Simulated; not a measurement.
# S8N8C8Ca4, r2SCAN: a self-consistent calculation at fixed positions

Program: an electronic-structure code (development build), plane waves with its own PAW datasets. The cell is a slab in vacuum. It was generated, and needn't be a real material.

## Input

Lengths are in Å, energies in eV and positions fractional. Keys for the starting density, mixing and convergence are left out.

```yaml
crystal:
  lattice:
    - [5.769391, 0.0, 0.0]
    - [2.189393, 5.359248, 0.0]
    - [0.0, 0.0, 24.142682]
  atoms:
    - { symbol: S, position: [0.743777, 0.860053, 0.172047] }
    - { symbol: S, position: [0.770445, 0.877594, 0.496393] }
    - { symbol: S, position: [0.15531, 0.266512, 0.126798] }
    - { symbol: S, position: [0.180141, 0.276381, 0.448691] }
    - { symbol: S, position: [0.284606, 0.151315, 0.287527] }
    - { symbol: S, position: [0.310006, 0.160281, 0.609882] }
    - { symbol: S, position: [0.857885, 0.734355, 0.010321] }
    - { symbol: S, position: [0.885613, 0.753001, 0.335781] }
    - { symbol: "N", position: [0.789266, 0.352379, 0.24681] }
    - { symbol: "N", position: [0.818022, 0.360946, 0.571147] }
    - { symbol: "N", position: [0.655201, 0.233345, 0.05403] }
    - { symbol: "N", position: [0.68453, 0.24663, 0.376008] }
    - { symbol: "N", position: [0.237161, 0.663875, 0.213143] }
    - { symbol: "N", position: [0.260522, 0.684033, 0.538804] }
    - { symbol: "N", position: [0.344121, 0.78055, 0.08668] }
    - { symbol: "N", position: [0.374794, 0.786431, 0.407524] }
    - { symbol: C, position: [0.993901, 0.266925, 0.263683] }
    - { symbol: C, position: [0.021206, 0.278702, 0.587444] }
    - { symbol: C, position: [0.743578, 0.026973, 0.03779] }
    - { symbol: C, position: [0.77243, 0.02872, 0.359116] }
    - { symbol: C, position: [0.04205, 0.756326, 0.196171] }
    - { symbol: C, position: [0.063787, 0.766512, 0.521585] }
    - { symbol: C, position: [0.262148, 0.986637, 0.10195] }
    - { symbol: C, position: [0.295581, 0.990813, 0.42601] }
    - { symbol: Ca, position: [0.615149, 0.410914, 0.150194] }
    - { symbol: Ca, position: [0.625945, 0.422353, 0.472669] }
    - { symbol: Ca, position: [0.427285, 0.603577, 0.310114] }
    - { symbol: Ca, position: [0.448337, 0.622378, 0.636178] }
kpoints:
  mp_grid: { grid: [4, 4, 1], shift: [0.5, 0.5, 0.0] }
magnetization:
  spin_polarized: false
scf:
  occupations: { method: fermi_dirac, width: 0.014 }
  lower_state_search: "off"
hamiltonian:
  pseudopotentials: { kind: paw }
  xc: r2scan
basis:
  ecutwfc: 500
```

## Result

- Free energy: -19633.0547 eV per cell, -701.1805 eV per atom (its zero depends on the PAW datasets)
- Energy extrapolated to zero smearing: -19633.0501 eV per cell
- Valence electrons: 160
- k-points at the start of the run: 8
- Spin: not polarised

Electrons near each atom are the smooth valence density's integral over a sphere (radii in Å: S 1.32, N 1.02, C 1.06, Ca 1.40). The spheres may overlap, only waves up to 11 Å⁻¹ are summed, and the values aren't ionic charges.

| Atom | Electrons |
|---|---|
| S 1 | 5.57 |
| S 2 | 5.60 |
| S 3 | 5.71 |
| S 4 | 5.70 |
| S 5 | 5.65 |
| S 6 | 5.67 |
| S 7 | 5.38 |
| S 8 | 5.77 |
| N 9 | 5.38 |
| N 10 | 5.39 |
| N 11 | 5.28 |
| N 12 | 5.23 |
| N 13 | 5.49 |
| N 14 | 5.47 |
| N 15 | 5.30 |
| N 16 | 5.33 |
| C 17 | 4.82 |
| C 18 | 4.90 |
| C 19 | 4.73 |
| C 20 | 4.68 |
| C 21 | 4.94 |
| C 22 | 4.93 |
| C 23 | 4.92 |
| C 24 | 4.81 |
| Ca 25 | 8.33 |
| Ca 26 | 8.32 |
| Ca 27 | 8.32 |
| Ca 28 | 8.23 |

Long-wave Fourier components of the smooth valence density, as the integral over the cell of the density times exp(-iG·r), in electrons:

| h k l | d, Å | Re | Im |
|---|---|---|---|
| 0 0 1 | 24.143 | -33.7 | -60.6 |
| 0 0 2 | 12.071 | 14.8 | -25.3 |
| 0 0 3 | 8.048 | -4.54 | -0.18 |
| 0 0 4 | 6.036 | -8.30 | -11.3 |
| 0 1 0 | 5.359 | -10.3 | 1.52 |
| 1 0 0 | 5.341 | -12.3 | 1.91 |
| 0 1 1 | 5.232 | 8.54 | 1.89 |
| 0 1 -1 | 5.232 | 9.83 | 1.01 |
| 1 0 1 | 5.215 | 9.02 | 9.77 |
| 1 0 -1 | 5.215 | 0.10 | 6.25 |
| 0 1 2 | 4.898 | 5.33 | 7.69 |
| 0 1 -2 | 4.898 | 8.76 | -7.01 |
| 1 0 2 | 4.884 | -5.88 | 8.29 |
| 1 0 -2 | 4.884 | 4.87 | 5.74 |

This state isn't known to be the ground state.
